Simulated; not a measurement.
# Nb4B8Co4, r2SCAN: a self-consistent calculation at fixed positions

Program: an electronic-structure code (development build), plane waves with its own PAW datasets. The cell matches entry 1510988 of the Crystallography Open Database, at 0.995 times its volume per atom.

## Input

Lengths are in Å, energies in eV and positions fractional. Keys for the starting density, mixing and convergence are left out.

```yaml
crystal:
  lattice:
    - [6.046189, 0.0, 0.0]
    - [0.0, 3.121419, 0.0]
    - [0.0, 0.0, 8.200338]
  atoms:
    - { symbol: Nb, position: [0.135, 0.25, 0.13] }
    - { symbol: Nb, position: [0.365, 0.75, 0.63] }
    - { symbol: Nb, position: [0.635, 0.25, 0.37] }
    - { symbol: Nb, position: [0.865, 0.75, 0.87] }
    - { symbol: B, position: [0.17, 0.25, 0.808] }
    - { symbol: B, position: [0.33, 0.75, 0.308] }
    - { symbol: B, position: [0.67, 0.25, 0.692] }
    - { symbol: B, position: [0.83, 0.75, 0.192] }
    - { symbol: B, position: [0.242, 0.25, 0.404] }
    - { symbol: B, position: [0.258, 0.75, 0.904] }
    - { symbol: B, position: [0.742, 0.25, 0.096] }
    - { symbol: B, position: [0.758, 0.75, 0.596] }
    - { symbol: Co, position: [0.995, 0.25, 0.62] }
    - { symbol: Co, position: [0.505, 0.75, 0.12] }
    - { symbol: Co, position: [0.495, 0.25, 0.88] }
    - { symbol: Co, position: [0.005, 0.75, 0.38] }
kpoints:
  mp_grid: { grid: [3, 6, 3], shift: [0.5, 0.0, 0.0] }
magnetization:
  spin_polarized: false
scf:
  occupations: { method: gaussian, width: 0.1069 }
  lower_state_search: "off"
hamiltonian:
  pseudopotentials: { kind: paw }
  xc: r2scan
basis:
  ecutwfc: 500
```

## Result

- Free energy: -40041.3225 eV per cell, -2502.5827 eV per atom (its zero depends on the PAW datasets)
- Energy extrapolated to zero smearing: -40041.2995 eV per cell
- Valence electrons: 144
- k-points at the start of the run: 16
- Spin: not polarised

Electrons near each atom are the smooth valence density's integral over a sphere (radii in Å: Nb 1.40, B 1.15, Co 1.39). The spheres may overlap, only waves up to 11 Å⁻¹ are summed, and the values aren't ionic charges.

| Atom | Electrons |
|---|---|
| Nb 1 | 11.55 |
| Nb 2 | 11.55 |
| Nb 3 | 11.55 |
| Nb 4 | 11.55 |
| B 5 | 3.45 |
| B 6 | 3.45 |
| B 7 | 3.45 |
| B 8 | 3.45 |
| B 9 | 3.22 |
| B 10 | 3.22 |
| B 11 | 3.22 |
| B 12 | 3.22 |
| Co 13 | 17.68 |
| Co 14 | 17.68 |
| Co 15 | 17.68 |
| Co 16 | 17.68 |

Long-wave Fourier components of the smooth valence density, as its integral over the cell times exp(-iG·r), in electrons:

| h k l | d, Å | Re | Im |
|---|---|---|---|
| 1 0 1 | 4.866 | -24.7 | 0.00 |
| 1 0 -1 | 4.866 | -24.7 | 0.00 |
| 0 0 2 | 4.100 | -1.89 | 0.00 |
| 1 0 2 | 3.393 | -11.3 | 0.00 |
| 1 0 -2 | 3.393 | 11.3 | 0.00 |
| 2 0 0 | 3.023 | 38.8 | 0.00 |
| 0 1 1 | 2.917 | 17.1 | 0.00 |
| 0 1 -1 | 2.917 | -17.1 | 0.00 |
| 2 0 1 | 2.837 | -16.6 | 0.00 |
| 2 0 -1 | 2.837 | 16.6 | 0.00 |
| 1 1 1 | 2.627 | -10.5 | 0.00 |
| 1 1 -1 | 2.627 | -10.5 | 0.00 |
| 1 -1 1 | 2.627 | 10.5 | 0.00 |
| 1 -1 -1 | 2.627 | 10.5 | 0.00 |

This state isn't known to be the ground state.
